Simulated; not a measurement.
# Cl2Cd, a composed functional: a self-consistent calculation at fixed positions

Program: an electronic-structure code (development build), plane waves with its own PAW datasets. The cell is a crystal's, with a point defect. It was generated, and needn't be a real material.

## Input

Lengths are in Å, energies in eV and positions fractional. Keys for the starting density, mixing and convergence are left out.

```yaml
crystal:
  lattice:
    - [3.950405, 0.01839, -0.075533]
    - [-1.959276, 3.40631, 0.094053]
    - [-2.084076, 1.227557, 6.043821]
  atoms:
    - { symbol: Cl, position: [0.019743, 0.002824, 0.008885] }
    - { symbol: Cd, position: [0.214534, 0.757829, 0.73474] }
    - { symbol: Cl, position: [0.715421, 0.248663, 0.284913] }
kpoints:
  mp_grid: { grid: [3, 3, 2], shift: [0, 0, 0] }
magnetization:
  spin_polarized: false
scf:
  occupations: { method: fermi_dirac }
hamiltonian:
  pseudopotentials: { kind: paw }
  xc:
    exchange: pbe
    correlation: pbe
    exx: [{ coeff: 0.191, omega: 0.676 }, { coeff: 0.124 }]
basis:
  ecutwfc: 420
```

## Result

The hybrid ran on the mesh above. Its free energy and density were then corrected to a 5×5×3 mesh, by adding the change that a PBE run showed between the two meshes.

- Free energy: -10417.3571 eV per cell, -3472.4524 eV per atom (its zero depends on the PAW datasets)
- Valence electrons: 34
- k-points at the start of the run: 10
- Spin: not polarised

Electrons near each atom are the smooth valence density's integral over a sphere (radii in Å: Cl 1.28, Cd 1.40). The spheres may overlap, only waves up to 11 Å⁻¹ are summed, and the values aren't ionic charges.

| Atom | Electrons |
|---|---|
| Cl 1 | 6.10 |
| Cd 2 | 18.35 |
| Cl 3 | 6.12 |

Long-wave Fourier components of the smooth valence density, as its integral over the cell times exp(-iG·r), in electrons:

| h k l | d, Å | Re | Im |
|---|---|---|---|
| 0 0 1 | 5.981 | 2.87 | 11.3 |
| 1 -1 -1 | 3.374 | 3.21 | 10.2 |
| 1 0 0 | 3.362 | 6.29 | -10.5 |
| 0 1 0 | 3.334 | 4.73 | 10.1 |
| 0 1 1 | 3.227 | -14.0 | 0.00 |
| 1 0 -1 | 3.224 | -13.6 | -3.78 |
| 1 -1 0 | 3.131 | -13.3 | -4.70 |
| 0 0 2 | 2.991 | -12.9 | -1.12 |
| 1 -1 -2 | 2.778 | 18.2 | 2.82 |
| 1 0 1 | 2.705 | 17.7 | 3.46 |
| 0 1 -1 | 2.674 | 18.0 | -1.11 |
| 0 1 2 | 2.516 | 5.26 | -9.66 |
| 1 0 -2 | 2.502 | 3.66 | 9.67 |
| 1 -1 1 | 2.410 | 6.40 | -8.63 |

This state isn't known to be the ground state.
